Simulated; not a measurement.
# Hf4Cr, a composed functional: a self-consistent calculation at fixed positions

Program: an electronic-structure code (development build), plane waves with its own PAW datasets. The system is an isolated atom, molecule or cluster in a periodic box.

## Input

Lengths are in Å, energies in eV and positions fractional. Keys for the starting density, mixing and convergence are left out.

```yaml
crystal:
  lattice:
    - [14.410003, 0.0, 0.0]
    - [0.0, 14.208816, 0.0]
    - [0.0, 0.0, 14.255711]
  atoms:
    - { symbol: Hf, position: [0.448295372, 0.521292464, 0.378808755] }
    - { symbol: Hf, position: [0.625247245, 0.619941004, 0.547416612] }
    - { symbol: Hf, position: [0.374752755, 0.59429952, 0.621191245] }
    - { symbol: Hf, position: [0.523777174, 0.380058996, 0.58859798] }
    - { symbol: Cr, position: [0.493151918, 0.52851496, 0.532976074], spin: 3 }
kpoints:
  mp_grid: { grid: [1, 1, 1], shift: [0.0, 0.0, 0.0] }
magnetization:
  spin_polarized: true
scf:
  occupations: { method: gaussian, width: 0.0863 }
hamiltonian:
  pseudopotentials: { kind: paw }
  xc: { exchange: r2scan, correlation: pbe }
basis:
  ecutwfc: 500
```

## Result

- Free energy: -66284.6594 eV per cell, -13256.9319 eV per atom (its zero depends on the PAW datasets)
- Energy extrapolated to zero smearing: -66284.6594 eV per cell
- Valence electrons: 118
- k-points at the start of the run: 1
- Spin: collinear
- Total spin moment of the cell: about 4.0 μB

Electrons near each atom are the smooth valence density's integral over a sphere (radii in Å: Hf 1.40, Cr 1.40). The spheres may overlap, only waves up to 11 Å⁻¹ are summed, and the values aren't ionic charges. The spin moments are the program's own, from other spheres that don't overlap.

| Atom | Electrons | Spin moment, μB |
|---|---|---|
| Hf 1 | 23.86 | 0.35 |
| Hf 2 | 23.86 | 0.41 |
| Hf 3 | 23.86 | 0.44 |
| Hf 4 | 23.85 | 0.35 |
| Cr 5 | 14.41 | -0.09 |

Long-wave Fourier components of the smooth valence density, as its integral over the cell times exp(-iG·r), in electrons:

| h k l | d, Å | Re | Im |
|---|---|---|---|
| 1 0 0 | 14.410 | -98.9 | -4.92 |
| 0 0 1 | 14.256 | -96.1 | 23.7 |
| 0 1 0 | 14.209 | -96.9 | 20.0 |
| 1 0 1 | 10.134 | 80.4 | -17.7 |
| 1 0 -1 | 10.134 | 81.0 | 15.9 |
| 1 1 0 | 10.117 | 83.5 | -3.11 |
| 1 -1 0 | 10.117 | 80.5 | 18.0 |
| 0 1 1 | 10.064 | 74.7 | -31.5 |
| 0 1 -1 | 10.064 | 82.4 | -1.64 |
| 1 1 1 | 8.251 | -65.1 | 20.1 |
| 1 1 -1 | 8.251 | -65.4 | -6.94 |
| 1 -1 1 | 8.251 | -67.3 | -4.96 |
| 1 -1 -1 | 8.251 | -68.6 | -17.1 |
| 2 0 0 | 7.205 | 54.9 | 8.58 |

A later search on this cell and these settings reached a state 6.5 meV per atom lower, so the state above isn't the ground state.
